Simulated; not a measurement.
# Co2I2F2, a composed functional: a self-consistent calculation at fixed positions

Program: an electronic-structure code (development build), plane waves with its own PAW datasets. The cell is a known structure type with other elements put in, at an estimated volume. It was generated, and needn't be a real material.

## Input

Lengths are in Å, energies in eV and positions fractional. Keys for the starting density, mixing and convergence are left out.

```yaml
crystal:
  lattice:
    - [3.868579, 0.0, 0.0]
    - [0.0, 3.868579, 0.0]
    - [0.0, 0.0, 8.034053]
  atoms:
    - { symbol: Co, position: [0.25, 0.25, 0.16392] }
    - { symbol: Co, position: [0.75, 0.75, 0.83608] }
    - { symbol: I, position: [0.25, 0.25, 0.66297] }
    - { symbol: I, position: [0.75, 0.75, 0.33703] }
    - { symbol: F, position: [0.75, 0.25, 0.0] }
    - { symbol: F, position: [0.25, 0.75, 0.0] }
kpoints:
  mp_grid: { grid: [3, 3, 2], shift: [0, 0, 0] }
magnetization:
  spin_polarized: false
scf:
  occupations: { method: gaussian, width: 0.0981 }
hamiltonian:
  pseudopotentials: { kind: paw }
  xc:
    exchange: pbe
    correlation: pbe
    exx: [{ coeff: 0.306, omega: 0.454 }, { coeff: 0.094 }]
basis:
  ecutwfc: 420
```

## Result

The hybrid ran on the mesh above. Its free energy and density were then corrected to a 5×5×3 mesh, by adding the change that a PBE run showed between the two meshes.

- Free energy: -26892.9532 eV per cell, -4482.1589 eV per atom (its zero depends on the PAW datasets)
- Valence electrons: 82
- k-points at the start of the run: 6
- Spin: not polarised

Electrons near each atom are the smooth valence density's integral over a sphere (radii in Å: Co 1.39, I 1.40, F 0.96). The spheres may overlap, only waves up to 11 Å⁻¹ are summed, and the values aren't ionic charges.

| Atom | Electrons |
|---|---|
| Co 1 | 15.74 |
| Co 2 | 15.74 |
| I 3 | 15.00 |
| I 4 | 15.00 |
| F 5 | 6.67 |
| F 6 | 6.67 |

Long-wave Fourier components of the smooth valence density, as its integral over the cell times exp(-iG·r), in electrons:

| h k l | d, Å | Re | Im |
|---|---|---|---|
| 0 0 1 | 8.034 | 13.9 | 0.00 |
| 0 0 2 | 4.017 | -12.3 | 0.00 |
| 0 1 1 | 3.486 | -3.38 | 0.00 |
| 0 1 -1 | 3.486 | 3.38 | 0.00 |
| 1 0 1 | 3.486 | -3.38 | 0.00 |
| 1 0 -1 | 3.486 | 3.38 | 0.00 |
| 0 1 2 | 2.787 | -37.9 | 0.00 |
| 0 1 -2 | 2.787 | 37.9 | 0.00 |
| 1 0 2 | 2.787 | -37.9 | 0.00 |
| 1 0 -2 | 2.787 | 37.9 | 0.00 |
| 1 1 0 | 2.736 | -31.8 | 0.00 |
| 1 -1 0 | 2.736 | 31.8 | 0.00 |
| 0 0 3 | 2.678 | 4.47 | 0.00 |
| 1 1 1 | 2.590 | 7.41 | 0.00 |

This state isn't known to be the ground state.
